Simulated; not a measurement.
# YbOs2Ga2, r2SCANh: a self-consistent calculation at fixed positions

Program: an electronic-structure code (development build), plane waves with its own PAW datasets. The cell is a known structure type with other elements put in, at an estimated volume. It was generated, and needn't be a real material.

## Input

Lengths are in Å, energies in eV and positions fractional. Keys for the starting density, mixing and convergence are left out.

```yaml
crystal:
  lattice:
    - [0.0, 4.14085, 0.0]
    - [4.14085, 0.0, 0.0]
    - [2.070425, 2.070425, -4.837901]
  atoms:
    - { symbol: Yb, position: [0.0, 0.0, 0.0] }
    - { symbol: Os, position: [0.75, 0.25, 0.5] }
    - { symbol: Os, position: [0.25, 0.75, 0.5] }
    - { symbol: Ga, position: [0.375, 0.375, 0.25] }
    - { symbol: Ga, position: [0.625, 0.625, 0.75] }
kpoints:
  mp_grid: { grid: [3, 3, 2], shift: [0, 0, 0] }
magnetization:
  spin_polarized: false
scf:
  occupations: { method: fermi_dirac }
hamiltonian:
  pseudopotentials: { kind: paw }
  xc: r2scanh
basis:
  ecutwfc: 500
```

## Result

The hybrid ran on the mesh above. Its free energy and density were then corrected to a 5×5×4 mesh, by adding the change that an r2SCAN run showed between the two meshes.

- Free energy: -44175.3316 eV per cell, -8835.0663 eV per atom (its zero depends on the PAW datasets)
- Valence electrons: 82
- k-points at the start of the run: 8
- Spin: not polarised

Electrons near each atom are the smooth valence density's integral over a sphere (radii in Å: Yb 1.40, Os 1.40, Ga 1.40). The spheres may overlap, only waves up to 11 Å⁻¹ are summed, and the values aren't ionic charges.

| Atom | Electrons |
|---|---|
| Yb 1 | 22.15 |
| Os 2 | 15.13 |
| Os 3 | 15.13 |
| Ga 4 | 13.00 |
| Ga 5 | 13.00 |

Long-wave Fourier components of the smooth valence density, as its integral over the cell times exp(-iG·r), in electrons:

| h k l | d, Å | Re | Im |
|---|---|---|---|
| 0 0 1 | 4.838 | -5.37 | 0.00 |
| 0 1 0 | 3.807 | 4.11 | 0.00 |
| 0 1 1 | 3.807 | 4.11 | 0.00 |
| 1 0 0 | 3.807 | 4.11 | 0.00 |
| 1 0 1 | 3.807 | 4.11 | 0.00 |
| 1 1 1 | 2.928 | 16.5 | 0.00 |
| 1 -1 0 | 2.928 | 16.5 | 0.00 |
| 0 1 2 | 2.545 | 26.5 | 0.00 |
| 0 1 -1 | 2.545 | 26.4 | 0.00 |
| 1 0 2 | 2.545 | 26.5 | 0.00 |
| 1 0 -1 | 2.545 | 26.4 | 0.00 |
| 1 1 0 | 2.505 | 29.2 | 0.00 |
| 1 1 2 | 2.505 | 29.2 | 0.00 |
| 1 -1 1 | 2.505 | 29.2 | 0.00 |

This state isn't known to be the ground state.
